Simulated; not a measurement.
# OsK2O6Pt4, a composed functional: a self-consistent calculation at fixed positions

Program: an electronic-structure code (development build), plane waves with its own PAW datasets. The cell is disordered. It was generated, and needn't be a real material.

## Input

Lengths are in Å, energies in eV and positions fractional. Keys for the starting density, mixing and convergence are left out.

```yaml
crystal:
  lattice:
    - [5.657039, 0.531402, -0.86313]
    - [1.366673, 6.355728, 0.700919]
    - [0.805669, -0.623766, 5.425027]
  atoms:
    - { symbol: Os, position: [0.740677, 0.988199, 0.090156] }
    - { symbol: K, position: [0.781248, 0.582892, 0.415422] }
    - { symbol: K, position: [0.259522, 0.937318, 0.186446] }
    - { symbol: O, position: [0.672613, 0.872005, 0.733264] }
    - { symbol: O, position: [0.982333, 0.858315, 0.773544] }
    - { symbol: O, position: [0.627099, 0.250553, 0.460723] }
    - { symbol: O, position: [0.23093, 0.576928, 0.371179] }
    - { symbol: O, position: [0.542033, 0.31994, 0.877421] }
    - { symbol: O, position: [0.883865, 0.038331, 0.454383] }
    - { symbol: Pt, position: [0.361435, 0.139716, 0.651751] }
    - { symbol: Pt, position: [0.16273, 0.408727, 0.043973] }
    - { symbol: Pt, position: [0.348737, 0.6437, 0.755619] }
    - { symbol: Pt, position: [0.9182, 0.210889, 0.777612] }
kpoints:
  mp_grid: { grid: [3, 3, 3], shift: [0.5, 0.5, 0.5] }
magnetization:
  spin_polarized: false
scf:
  occupations: { method: gaussian, width: 0.1773 }
  lower_state_search: "off"
hamiltonian:
  pseudopotentials: { kind: paw }
  xc:
    exchange: { pbe: { weight: 1.0, kappa: 1.024, mu: 0.1373 } }
    correlation: pbe
basis:
  ecutwfc: 420
```

## Result

- Free energy: -67211.4826 eV per cell, -5170.1140 eV per atom (its zero depends on the PAW datasets)
- Energy extrapolated to zero smearing: -67211.3479 eV per cell
- Valence electrons: 142
- k-points at the start of the run: 14
- Spin: not polarised

Electrons near each atom are the smooth valence density's integral over a sphere (radii in Å: Os 1.40, K 1.40, O 0.95, Pt 1.40). The spheres may overlap, only waves up to 11 Å⁻¹ are summed, and the values aren't ionic charges.

| Atom | Electrons |
|---|---|
| Os 1 | 14.47 |
| K 2 | 7.96 |
| K 3 | 8.05 |
| O 4 | 5.45 |
| O 5 | 5.43 |
| O 6 | 5.41 |
| O 7 | 5.40 |
| O 8 | 5.50 |
| O 9 | 5.45 |
| Pt 10 | 16.88 |
| Pt 11 | 16.79 |
| Pt 12 | 16.72 |
| Pt 13 | 17.03 |

Long-wave Fourier components of the smooth valence density, as its integral over the cell times exp(-iG·r), in electrons:

| h k l | d, Å | Re | Im |
|---|---|---|---|
| 0 1 0 | 6.275 | 10.3 | -16.9 |
| 1 0 0 | 5.517 | 1.43 | -7.81 |
| 0 0 1 | 5.517 | 6.68 | 28.7 |
| 1 1 0 | 4.875 | 4.44 | 18.3 |
| 0 1 1 | 4.209 | 7.21 | 0.41 |
| 0 1 -1 | 4.080 | -10.6 | -5.97 |
| 1 0 -1 | 3.946 | 3.21 | 1.46 |
| 1 0 1 | 3.858 | 13.5 | -11.3 |
| 1 -1 0 | 3.665 | -2.52 | 25.2 |
| 1 1 1 | 3.661 | 0.85 | 20.2 |
| 1 1 -1 | 3.645 | -9.37 | -2.75 |
| 0 2 0 | 3.138 | 3.86 | -9.98 |
| 1 2 0 | 3.130 | -2.37 | 8.77 |
| 1 -1 -1 | 3.101 | 5.82 | 18.9 |

This state isn't known to be the ground state.
